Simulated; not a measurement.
# Sn2Mn2Ni4, a composed functional: a self-consistent calculation at fixed positions

Program: an electronic-structure code (development build), plane waves with its own PAW datasets. The cell is disordered. It was generated, and needn't be a real material.

## Input

Lengths are in Å, energies in eV and positions fractional. Keys for the starting density, mixing and convergence are left out.

```yaml
crystal:
  lattice:
    - [5.737588, -0.866392, -0.737849]
    - [0.040424, 5.290609, 0.084615]
    - [-1.007178, -0.401205, 4.07789]
  atoms:
    - { symbol: Sn, position: [0.166984, 0.620856, 0.85238] }
    - { symbol: Sn, position: [0.296044, 0.393719, 0.389685] }
    - { symbol: Mn, position: [0.425066, 0.167034, 0.927378] }
    - { symbol: Mn, position: [0.733122, 0.558122, 0.384942] }
    - { symbol: Ni, position: [0.591851, 0.739591, 0.837887] }
    - { symbol: Ni, position: [0.649331, 0.083662, 0.51837] }
    - { symbol: Ni, position: [0.179597, 0.876586, 0.383573] }
    - { symbol: Ni, position: [0.871859, 0.132146, 0.133705] }
kpoints:
  mp_grid: { grid: [4, 4, 5], shift: [0.0, 0.5, 0.0] }
magnetization:
  spin_polarized: false
scf:
  occupations: { method: fermi_dirac }
  lower_state_search: "off"
hamiltonian:
  pseudopotentials: { kind: paw }
  xc:
    exchange: { pbe: { weight: 1.0, kappa: 0.589, mu: 0.1561 } }
    correlation: { pbe: { weight: 1.0, beta: 0.084 } }
basis:
  ecutwfc: 420
```

## Result

- Free energy: -42893.4618 eV per cell, -5361.6827 eV per atom (its zero depends on the PAW datasets)
- Energy extrapolated to zero smearing: -42893.2258 eV per cell
- Valence electrons: 130
- k-points at the start of the run: 40
- Spin: not polarised

Electrons near each atom are the smooth valence density's integral over a sphere (radii in Å: Sn 1.40, Mn 1.40, Ni 1.38). The spheres may overlap, only waves up to 11 Å⁻¹ are summed, and the values aren't ionic charges.

| Atom | Electrons |
|---|---|
| Sn 1 | 12.64 |
| Sn 2 | 12.82 |
| Mn 3 | 14.66 |
| Mn 4 | 14.43 |
| Ni 5 | 17.83 |
| Ni 6 | 17.66 |
| Ni 7 | 17.78 |
| Ni 8 | 17.69 |

Long-wave Fourier components of the smooth valence density, as its integral over the cell times exp(-iG·r), in electrons:

| h k l | d, Å | Re | Im |
|---|---|---|---|
| 1 0 0 | 5.405 | -15.8 | 5.30 |
| 0 1 0 | 5.186 | 12.7 | 1.52 |
| 1 -1 0 | 4.137 | -7.42 | 5.00 |
| 0 0 1 | 3.926 | -8.18 | -7.77 |
| 1 0 -1 | 3.913 | -0.64 | 20.1 |
| 1 1 0 | 3.442 | 5.97 | 8.94 |
| 0 1 -1 | 3.365 | 14.4 | 1.24 |
| 1 1 -1 | 3.135 | 0.74 | 18.7 |
| 1 -1 -1 | 3.112 | 14.4 | 19.5 |
| 0 1 1 | 2.938 | -13.0 | -8.17 |
| 1 0 1 | 2.743 | 1.45 | -20.6 |
| 2 0 -1 | 2.729 | 9.87 | 4.01 |
| 2 0 0 | 2.703 | -20.8 | -17.7 |
| 1 -1 1 | 2.641 | -2.50 | 9.69 |

This state isn't known to be the ground state.
